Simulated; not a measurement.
# Ni6O8, r2SCAN: a self-consistent calculation at fixed positions

Program: an electronic-structure code (development build), plane waves with its own PAW datasets. The cell is a slab in vacuum. It was generated, and needn't be a real material.

## Input

Lengths are in Å, energies in eV and positions fractional. Keys for the starting density, mixing and convergence are left out.

```yaml
crystal:
  lattice:
    - [5.731678, 0.0, 0.0]
    - [2.867524, -4.920336, 0.0]
    - [0.0, 0.0, 16.517744]
  atoms:
    - { symbol: Ni, position: [0.239512, 0.225711, 0.082535] }
    - { symbol: Ni, position: [0.91306, 0.9166, 0.022094] }
    - { symbol: Ni, position: [0.758258, 0.725805, 0.19938] }
    - { symbol: Ni, position: [0.242407, 0.712076, 0.186983] }
    - { symbol: Ni, position: [0.735936, 0.250462, 0.191111] }
    - { symbol: Ni, position: [0.542553, 0.57953, 0.059305] }
    - { symbol: O, position: [0.402751, 0.407763, 0.123698] }
    - { symbol: O, position: [0.594681, 0.066436, 0.263141] }
    - { symbol: O, position: [0.444461, 0.877527, 0.11618] }
    - { symbol: O, position: [0.901648, 0.914537, 0.139049] }
    - { symbol: O, position: [0.870779, 0.39758, 0.126647] }
    - { symbol: O, position: [0.085469, 0.025096, 0.260759] }
    - { symbol: O, position: [0.571444, 0.587263, 0.253644] }
    - { symbol: O, position: [0.037846, 0.594919, 0.265542] }
kpoints:
  mp_grid: { grid: [4, 4, 1], shift: [0.0, 0.5, 0.0] }
magnetization:
  spin_polarized: false
scf:
  occupations: { method: fermi_dirac, width: 0.0274 }
  lower_state_search: "off"
hamiltonian:
  pseudopotentials: { kind: paw }
  xc: r2scan
basis:
  ecutwfc: 500
```

## Result

- Free energy: -39600.0915 eV per cell, -2828.5780 eV per atom (its zero depends on the PAW datasets)
- Energy extrapolated to zero smearing: -39600.0741 eV per cell
- Valence electrons: 156
- k-points at the start of the run: 8
- Spin: not polarised

Electrons near each atom are the smooth valence density's integral over a sphere (radii in Å: Ni 1.38, O 0.95). The spheres may overlap, only waves up to 11 Å⁻¹ are summed, and the values aren't ionic charges.

| Atom | Electrons |
|---|---|
| Ni 1 | 17.94 |
| Ni 2 | 17.15 |
| Ni 3 | 18.61 |
| Ni 4 | 18.42 |
| Ni 5 | 18.66 |
| Ni 6 | 18.13 |
| O 7 | 5.76 |
| O 8 | 5.37 |
| O 9 | 5.73 |
| O 10 | 5.73 |
| O 11 | 5.73 |
| O 12 | 5.34 |
| O 13 | 5.56 |
| O 14 | 5.44 |

Long-wave Fourier components of the smooth valence density, as its integral over the cell times exp(-iG·r), in electrons:

| h k l | d, Å | Re | Im |
|---|---|---|---|
| 0 0 1 | 16.518 | 83.2 | -108 |
| 0 0 2 | 8.259 | -23.9 | -84.8 |
| 0 0 3 | 5.506 | -31.6 | -8.63 |
| 1 1 0 | 4.954 | 20.5 | 4.02 |
| 1 0 0 | 4.952 | -1.31 | 15.7 |
| 0 1 0 | 4.920 | -2.97 | 18.1 |
| 1 1 1 | 4.745 | 13.0 | -11.6 |
| 1 1 -1 | 4.745 | 11.2 | 14.0 |
| 1 0 1 | 4.744 | 11.2 | 6.78 |
| 1 0 -1 | 4.744 | -14.6 | 1.09 |
| 0 1 1 | 4.716 | 13.2 | 12.9 |
| 0 1 -1 | 4.716 | -13.3 | -0.05 |
| 1 1 2 | 4.248 | -7.26 | -10.8 |
| 1 1 -2 | 4.248 | 1.63 | 8.97 |

This state isn't known to be the ground state.
